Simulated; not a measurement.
# LuAu2Al3, a composed functional: a self-consistent calculation at fixed positions

Program: an electronic-structure code (development build), plane waves with its own PAW datasets. The cell is a known structure type with other elements put in, then strained and with its atoms displaced. It was generated, and needn't be a real material.

## Input

Lengths are in Å, energies in eV and positions fractional. Keys for the starting density, mixing and convergence are left out.

```yaml
crystal:
  lattice:
    - [5.54654, -0.019979, 0.098391]
    - [-2.790573, 4.751584, -0.048545]
    - [0.076527, 0.000585, 4.116204]
  atoms:
    - { symbol: Lu, position: [0.001591, 0.041738, 0.010486] }
    - { symbol: Au, position: [0.301816, 0.653146, 0.990631] }
    - { symbol: Au, position: [0.673967, 0.364223, 0.049748] }
    - { symbol: Al, position: [0.519753, 0.997201, 0.542103] }
    - { symbol: Al, position: [0.473118, 0.477519, 0.561149] }
    - { symbol: Al, position: [0.966642, 0.481716, 0.471278] }
kpoints:
  mp_grid: { grid: [4, 4, 5], shift: [0.0, 0.0, 0.5] }
magnetization:
  spin_polarized: false
scf:
  occupations: { method: fermi_dirac }
  lower_state_search: "off"
hamiltonian:
  pseudopotentials: { kind: paw }
  xc: { exchange: pbe, correlation: none }
basis:
  ecutwfc: 420
```

## Result

- Free energy: -42222.6479 eV per cell, -7037.1080 eV per atom (its zero depends on the PAW datasets)
- Energy extrapolated to zero smearing: -42222.6193 eV per cell
- Valence electrons: 72
- k-points at the start of the run: 42
- Spin: not polarised

Electrons near each atom are the smooth valence density's integral over a sphere (radii in Å: Lu 1.40, Au 1.40, Al 1.40). The spheres may overlap, only waves up to 11 Å⁻¹ are summed, and the values aren't ionic charges.

| Atom | Electrons |
|---|---|
| Lu 1 | 22.79 |
| Au 2 | 18.18 |
| Au 3 | 18.22 |
| Al 4 | 2.34 |
| Al 5 | 2.46 |
| Al 6 | 2.62 |

Long-wave Fourier components of the smooth valence density, as its integral over the cell times exp(-iG·r), in electrons:

| h k l | d, Å | Re | Im |
|---|---|---|---|
| 1 -1 0 | 4.801 | 3.85 | 3.45 |
| 1 0 0 | 4.771 | 7.31 | -0.86 |
| 0 1 0 | 4.742 | -0.33 | -4.82 |
| 0 0 1 | 4.114 | 44.4 | -4.32 |
| 1 -1 1 | 3.173 | 2.29 | 3.39 |
| 1 0 1 | 3.165 | 13.0 | -1.78 |
| 0 1 1 | 3.108 | -0.76 | -2.12 |
| 0 1 -1 | 3.107 | 6.60 | -4.11 |
| 1 -1 -1 | 3.077 | 9.85 | 3.26 |
| 1 0 -1 | 3.068 | 4.76 | -1.35 |
| 2 -1 0 | 2.772 | 36.6 | 8.05 |
| 1 -2 0 | 2.755 | 34.7 | 12.0 |
| 1 1 0 | 2.737 | 35.9 | -3.92 |
| 2 -2 0 | 2.401 | 3.65 | 4.59 |

This state isn't known to be the ground state.
